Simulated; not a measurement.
# Au3In3Y3, a composed functional: a self-consistent calculation at fixed positions

Program: an electronic-structure code (development build), plane waves with its own PAW datasets. The cell is a known structure type with other elements put in, at an estimated volume. It was generated, and needn't be a real material.

## Input

Lengths are in Å, energies in eV and positions fractional. Keys for the starting density, mixing and convergence are left out.

```yaml
crystal:
  lattice:
    - [3.85634, 6.679375, 0.0]
    - [-3.85634, 6.679375, 0.0]
    - [0.0, 0.0, 4.04126]
  atoms:
    - { symbol: Au, position: [0.3333, 0.3334, 0.0] }
    - { symbol: Au, position: [0.6667, 0.6666, 0.0] }
    - { symbol: In, position: [0.245, 0.755, 0.0] }
    - { symbol: In, position: [0.755, 0.0, 0.0] }
    - { symbol: In, position: [0.0, 0.245, 0.0] }
    - { symbol: "Y", position: [0.585, 0.415, 0.5] }
    - { symbol: "Y", position: [0.415, 0.0, 0.5] }
    - { symbol: "Y", position: [0.0, 0.585, 0.5] }
    - { symbol: Au, position: [0.0, 0.0, 0.5] }
kpoints:
  mp_grid: { grid: [3, 3, 5], shift: [0.0, 0.0, 0.5] }
magnetization:
  spin_polarized: false
scf:
  occupations: { method: gaussian, width: 0.2753 }
  lower_state_search: "off"
hamiltonian:
  pseudopotentials: { kind: paw }
  xc: { exchange: r2scan, correlation: pbesol }
basis:
  ecutwfc: 500
```

## Result

- Free energy: -68001.6253 eV per cell, -7555.7361 eV per atom (its zero depends on the PAW datasets)
- Energy extrapolated to zero smearing: -68001.5331 eV per cell
- Valence electrons: 129
- k-points at the start of the run: 12
- Spin: not polarised

Electrons near each atom are the smooth valence density's integral over a sphere (radii in Å: Au 1.40, In 1.40, Y 1.40). The spheres may overlap, only waves up to 11 Å⁻¹ are summed, and the values aren't ionic charges.

| Atom | Electrons |
|---|---|
| Au 1 | 17.97 |
| Au 2 | 17.97 |
| In 3 | 11.56 |
| In 4 | 11.56 |
| In 5 | 11.56 |
| Y 6 | 8.76 |
| Y 7 | 8.76 |
| Y 8 | 8.76 |
| Au 9 | 18.08 |

Long-wave Fourier components of the smooth valence density, as its integral over the cell times exp(-iG·r), in electrons:

| h k l | d, Å | Re | Im |
|---|---|---|---|
| 0 1 0 | 6.679 | 5.53 | 0.00 |
| 1 0 0 | 6.679 | 5.55 | 0.00 |
| 1 1 0 | 6.679 | 5.55 | 0.00 |
| 0 0 1 | 4.041 | 21.9 | 0.00 |
| 1 2 0 | 3.856 | 25.5 | 5.12 |
| 1 -1 0 | 3.856 | 25.5 | 5.12 |
| 2 1 0 | 3.856 | 25.5 | -5.12 |
| 0 1 1 | 3.458 | -13.0 | 0.00 |
| 0 1 -1 | 3.458 | -13.0 | 0.00 |
| 1 0 1 | 3.458 | -12.9 | 0.00 |
| 1 0 -1 | 3.458 | -12.9 | 0.00 |
| 1 1 1 | 3.458 | -12.9 | 0.00 |
| 1 1 -1 | 3.458 | -12.9 | 0.00 |
| 0 2 0 | 3.340 | 3.07 | 0.00 |

This state isn't known to be the ground state.
